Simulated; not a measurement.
# NZnLi, PBE: a self-consistent calculation at fixed positions

Program: an electronic-structure code (development build), plane waves with its own PAW datasets. The cell is a slab in vacuum. It was generated, and needn't be a real material.

## Input

Lengths are in Å, energies in eV and positions fractional. Keys for the starting density, mixing and convergence are left out.

```yaml
crystal:
  lattice:
    - [3.343719, 0.0, 0.0]
    - [1.673973, 2.896358, 0.0]
    - [0.0, 0.0, 19.2345865]
  atoms:
    - { symbol: "N", position: [0.270899, 0.322755, 0.55808772] }
    - { symbol: Zn, position: [0.961757, 0.968369, 0.5265815] }
    - { symbol: Li, position: [0.301484, 0.304629, 0.44191228] }
kpoints:
  mp_grid: { grid: [6, 6, 1], shift: [0.0, 0.0, 0.0] }
magnetization:
  spin_polarized: false
scf:
  occupations: { method: gaussian, width: 0.0737 }
  lower_state_search: "off"
hamiltonian:
  pseudopotentials: { kind: paw }
  xc: pbe
efield:
  axis: 3
  dipole_correction: true
basis:
  ecutwfc: 420
```

## Result

- Free energy: -3905.6815 eV per cell, -1301.8938 eV per atom (its zero depends on the PAW datasets)
- Energy extrapolated to zero smearing: -3905.6800 eV per cell
- Valence electrons: 20
- k-points at the start of the run: 20
- Spin: not polarised

Electrons near each atom are the smooth valence density's integral over a sphere (radii in Å: N 1.02, Zn 1.40, Li 1.40). The spheres may overlap, only waves up to 11 Å⁻¹ are summed, and the values aren't ionic charges.

| Atom | Electrons |
|---|---|
| N 1 | 4.59 |
| Zn 2 | 11.64 |
| Li 3 | 2.73 |

Long-wave Fourier components of the smooth valence density, as its integral over the cell times exp(-iG·r), in electrons:

| h k l | d, Å | Re | Im |
|---|---|---|---|
| 0 0 1 | 19.235 | -19.1 | 2.75 |
| 0 0 2 | 9.617 | 16.5 | -5.22 |
| 0 0 3 | 6.412 | -12.9 | 7.15 |
| 0 0 4 | 4.809 | 8.86 | -8.33 |
| 0 0 5 | 3.847 | -5.03 | 8.75 |
| 0 0 6 | 3.206 | 1.77 | -8.57 |
| 1 1 0 | 2.897 | 3.30 | 6.41 |
| 0 1 0 | 2.896 | 5.99 | -2.99 |
| 1 0 0 | 2.895 | 6.98 | -2.99 |
| 1 1 1 | 2.865 | -4.26 | -5.39 |
| 1 1 -1 | 2.865 | -2.64 | -6.87 |
| 0 1 1 | 2.864 | -5.81 | 3.70 |
| 0 1 -1 | 2.864 | -6.16 | 1.69 |
| 1 0 1 | 2.863 | -6.66 | 4.01 |

This state isn't known to be the ground state.
